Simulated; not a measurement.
# PSCH5, r2SCAN: a self-consistent calculation at fixed positions

Program: an electronic-structure code (development build), plane waves with its own PAW datasets. The system is an isolated atom, molecule or cluster in a periodic box.

## Input

Lengths are in Å, energies in eV and positions fractional. Keys for the starting density, mixing and convergence are left out.

```yaml
crystal:
  lattice:
    - [13.21764, 0.0, 0.0]
    - [0.0, 14.575614, 0.0]
    - [0.0, 0.0, 13.529799]
  atoms:
    - { symbol: P, position: [0.569765106, 0.41075158, 0.413683645] }
    - { symbol: S, position: [0.52843582, 0.551810726, 0.412152699] }
    - { symbol: C, position: [0.471613741, 0.556303154, 0.531166055] }
    - { symbol: H, position: [0.470462526, 0.380352232, 0.409752379] }
    - { symbol: H, position: [0.580570557, 0.40832216, 0.512983834] }
    - { symbol: H, position: [0.524935626, 0.551410248, 0.590247621] }
    - { symbol: H, position: [0.419429443, 0.494544523, 0.539780344] }
    - { symbol: H, position: [0.421845057, 0.619647768, 0.546321491] }
kpoints:
  mp_grid: { grid: [1, 1, 1], shift: [0.0, 0.0, 0.0] }
magnetization:
  spin_polarized: false
scf:
  occupations: { method: fermi_dirac }
  lower_state_search: "off"
hamiltonian:
  pseudopotentials: { kind: paw }
  xc: r2scan
basis:
  ecutwfc: 500
```

## Result

- Free energy: -1996.6725 eV per cell, -249.5841 eV per atom (its zero depends on the PAW datasets)
- Energy extrapolated to zero smearing: -1996.6725 eV per cell
- Valence electrons: 20
- k-points at the start of the run: 1
- Spin: not polarised

Electrons near each atom are the smooth valence density's integral over a sphere (radii in Å: P 1.39, S 1.32, C 1.06, H 0.66). The spheres may overlap, only waves up to 11 Å⁻¹ are summed, and the values aren't ionic charges.

| Atom | Electrons |
|---|---|
| P 1 | 5.09 |
| S 2 | 5.63 |
| C 3 | 4.46 |
| H 4 | 0.78 |
| H 5 | 0.80 |
| H 6 | 0.91 |
| H 7 | 0.82 |
| H 8 | 0.80 |

Long-wave Fourier components of the smooth valence density, as its integral over the cell times exp(-iG·r), in electrons:

| h k l | d, Å | Re | Im |
|---|---|---|---|
| 0 1 0 | 14.576 | -17.4 | 0.45 |
| 0 0 1 | 13.530 | -17.3 | -4.25 |
| 1 0 0 | 13.218 | -18.2 | 1.93 |
| 0 1 1 | 9.916 | 13.8 | 3.00 |
| 0 1 -1 | 9.916 | 16.2 | -4.10 |
| 1 1 0 | 9.791 | 17.2 | -2.22 |
| 1 -1 0 | 9.791 | 14.6 | -0.93 |
| 1 0 1 | 9.455 | 17.4 | 2.37 |
| 1 0 -1 | 9.455 | 14.0 | -5.22 |
| 1 1 1 | 7.932 | -15.3 | -1.50 |
| 1 1 -1 | 7.932 | -14.4 | 5.22 |
| 1 -1 1 | 7.932 | -15.0 | -2.53 |
| 1 -1 -1 | 7.932 | -10.1 | 3.44 |
| 0 2 0 | 7.288 | 10.9 | -1.46 |

This state isn't known to be the ground state.
